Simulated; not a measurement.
# Ca2Re2F8, PBE: a self-consistent calculation at fixed positions

Program: an electronic-structure code (development build), plane waves with its own PAW datasets. The cell is a known structure type with other elements put in, then strained and with its atoms displaced. It was generated, and needn't be a real material.

## Input

Lengths are in Å, energies in eV and positions fractional. Keys for the starting density, mixing and convergence are left out.

```yaml
crystal:
  lattice:
    - [0.047165, 5.625666, 0.029811]
    - [5.487141, 0.047165, -0.099614]
    - [2.862747, 2.807807, -5.243306]
  atoms:
    - { symbol: Ca, position: [0.265771, 0.267513, 0.471438] }
    - { symbol: Ca, position: [0.756193, 0.805962, 0.494245] }
    - { symbol: Re, position: [0.512433, 0.017415, 0.997657] }
    - { symbol: Re, position: [0.98506, 0.496909, 0.009029] }
    - { symbol: F, position: [0.798387, 0.249853, 0.740493] }
    - { symbol: F, position: [0.295603, 0.465662, 0.729343] }
    - { symbol: F, position: [0.474026, 0.948868, 0.762561] }
    - { symbol: F, position: [0.934573, 0.769326, 0.740956] }
    - { symbol: F, position: [0.697701, 0.540282, 0.281229] }
    - { symbol: F, position: [0.210994, 0.694351, 0.274187] }
    - { symbol: F, position: [0.039148, 0.190835, 0.242567] }
    - { symbol: F, position: [0.52343, 0.029133, 0.279723] }
kpoints:
  mp_grid: { grid: [4, 4, 4], shift: [0.5, 0.5, 0.0] }
magnetization:
  spin_polarized: false
scf:
  occupations: { method: fermi_dirac }
  lower_state_search: "off"
hamiltonian:
  pseudopotentials: { kind: paw }
  xc: pbe
basis:
  ecutwfc: 420
```

## Result

- Free energy: -31835.8863 eV per cell, -2652.9905 eV per atom (its zero depends on the PAW datasets)
- Energy extrapolated to zero smearing: -31835.5733 eV per cell
- Valence electrons: 106
- k-points at the start of the run: 32
- Spin: not polarised

Electrons near each atom are the smooth valence density's integral over a sphere (radii in Å: Ca 1.40, Re 1.40, F 0.96). The spheres may overlap, only waves up to 11 Å⁻¹ are summed, and the values aren't ionic charges.

| Atom | Electrons |
|---|---|
| Ca 1 | 8.46 |
| Ca 2 | 8.60 |
| Re 3 | 14.81 |
| Re 4 | 14.33 |
| F 5 | 6.92 |
| F 6 | 6.73 |
| F 7 | 6.83 |
| F 8 | 6.82 |
| F 9 | 6.76 |
| F 10 | 6.77 |
| F 11 | 6.86 |
| F 12 | 6.81 |

Long-wave Fourier components of the smooth valence density, as its integral over the cell times exp(-iG·r), in electrons:

| h k l | d, Å | Re | Im |
|---|---|---|---|
| 0 0 1 | 5.206 | 4.56 | -1.97 |
| 1 0 0 | 4.972 | -1.55 | 2.72 |
| 0 1 1 | 4.927 | -1.40 | -0.92 |
| 1 0 1 | 4.926 | -1.89 | 1.07 |
| 0 1 0 | 4.780 | 2.39 | -0.72 |
| 1 1 1 | 3.961 | -21.5 | -4.02 |
| 1 -1 0 | 3.893 | -18.1 | 4.20 |
| 1 1 2 | 3.181 | -26.0 | 0.07 |
| 1 -1 -1 | 3.169 | -25.5 | -0.77 |
| 1 1 0 | 3.124 | -28.2 | 4.72 |
| 1 -1 1 | 3.068 | -29.2 | -3.47 |
| 0 1 2 | 2.982 | -0.71 | 0.66 |
| 1 0 -1 | 2.968 | 3.67 | 1.44 |
| 1 0 2 | 2.939 | 0.58 | -4.03 |

This state isn't known to be the ground state.
